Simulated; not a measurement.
# Rb4Mn2Na2O8, LDA: a self-consistent calculation at fixed positions

Program: an electronic-structure code (development build), plane waves with its own PAW datasets. The cell is strained, with displaced atoms. It was generated, and needn't be a real material.

## Input

Lengths are in Å, energies in eV and positions fractional. Keys for the starting density, mixing and convergence are left out.

```yaml
crystal:
  lattice:
    - [5.8841, 0.114589, 0.013707]
    - [0.11603, 6.282085, -0.021914]
    - [-0.288303, -0.035075, 8.220935]
  atoms:
    - { symbol: Rb, position: [0.286046, 0.246162, 0.49943] }
    - { symbol: Rb, position: [0.697459, 0.753592, 0.50657] }
    - { symbol: Rb, position: [0.849784, 0.255183, 0.819393] }
    - { symbol: Rb, position: [0.137238, 0.747564, 0.16697] }
    - { symbol: Mn, position: [0.791482, 0.252174, 0.251654] }
    - { symbol: Mn, position: [0.213759, 0.748385, 0.748261] }
    - { symbol: Na, position: [0.369655, 0.258298, 0.030802] }
    - { symbol: Na, position: [0.621754, 0.75898, 0.971276] }
    - { symbol: O, position: [0.801917, 0.251062, 0.466445] }
    - { symbol: O, position: [0.205816, 0.757931, 0.538068] }
    - { symbol: O, position: [0.043371, 0.254298, 0.17881] }
    - { symbol: O, position: [0.956422, 0.754354, 0.816815] }
    - { symbol: O, position: [0.630771, 0.016723, 0.173749] }
    - { symbol: O, position: [0.375767, 0.536123, 0.814717] }
    - { symbol: O, position: [0.367325, 0.980145, 0.818065] }
    - { symbol: O, position: [0.640287, 0.490544, 0.178984] }
kpoints:
  mp_grid: { grid: [3, 3, 3], shift: [0.0, 0.0, 0.5] }
magnetization:
  spin_polarized: false
scf:
  occupations: { method: fermi_dirac }
  lower_state_search: "off"
hamiltonian:
  pseudopotentials: { kind: paw }
  xc: lda
basis:
  ecutwfc: 420
```

## Result

- Free energy: -27745.8262 eV per cell, -1734.1141 eV per atom (its zero depends on the PAW datasets)
- Energy extrapolated to zero smearing: -27745.5714 eV per cell
- Valence electrons: 132
- k-points at the start of the run: 14
- Spin: not polarised

Electrons near each atom are the smooth valence density's integral over a sphere (radii in Å: Rb 1.40, Mn 1.40, Na 1.40, O 0.95). The spheres may overlap, only waves up to 11 Å⁻¹ are summed, and the values aren't ionic charges.

| Atom | Electrons |
|---|---|
| Rb 1 | 7.45 |
| Rb 2 | 7.45 |
| Rb 3 | 7.43 |
| Rb 4 | 7.43 |
| Mn 5 | 16.54 |
| Mn 6 | 17.06 |
| Na 7 | 8.37 |
| Na 8 | 8.44 |
| O 9 | 5.55 |
| O 10 | 5.57 |
| O 11 | 5.70 |
| O 12 | 5.68 |
| O 13 | 5.51 |
| O 14 | 5.62 |
| O 15 | 5.54 |
| O 16 | 5.53 |

Long-wave Fourier components of the smooth valence density, as its integral over the cell times exp(-iG·r), in electrons:

| h k l | d, Å | Re | Im |
|---|---|---|---|
| 0 0 1 | 8.221 | 11.3 | 0.92 |
| 0 1 0 | 6.279 | 0.12 | 1.08 |
| 1 0 0 | 5.878 | -1.27 | 0.08 |
| 0 1 -1 | 5.007 | 31.9 | 0.18 |
| 0 1 1 | 4.973 | -32.4 | 1.41 |
| 1 0 -1 | 4.857 | -36.4 | 1.26 |
| 1 0 1 | 4.710 | 18.7 | -0.88 |
| 1 1 0 | 4.374 | 19.6 | -2.15 |
| 1 -1 0 | 4.213 | -20.1 | 1.56 |
| 0 0 2 | 4.111 | -15.7 | -2.28 |
| 1 1 -1 | 3.909 | -0.53 | -0.35 |
| 1 1 1 | 3.816 | -12.1 | 2.78 |
| 1 -1 -1 | 3.777 | 0.17 | 0.87 |
| 1 -1 1 | 3.721 | 11.5 | -0.60 |

This state isn't known to be the ground state.
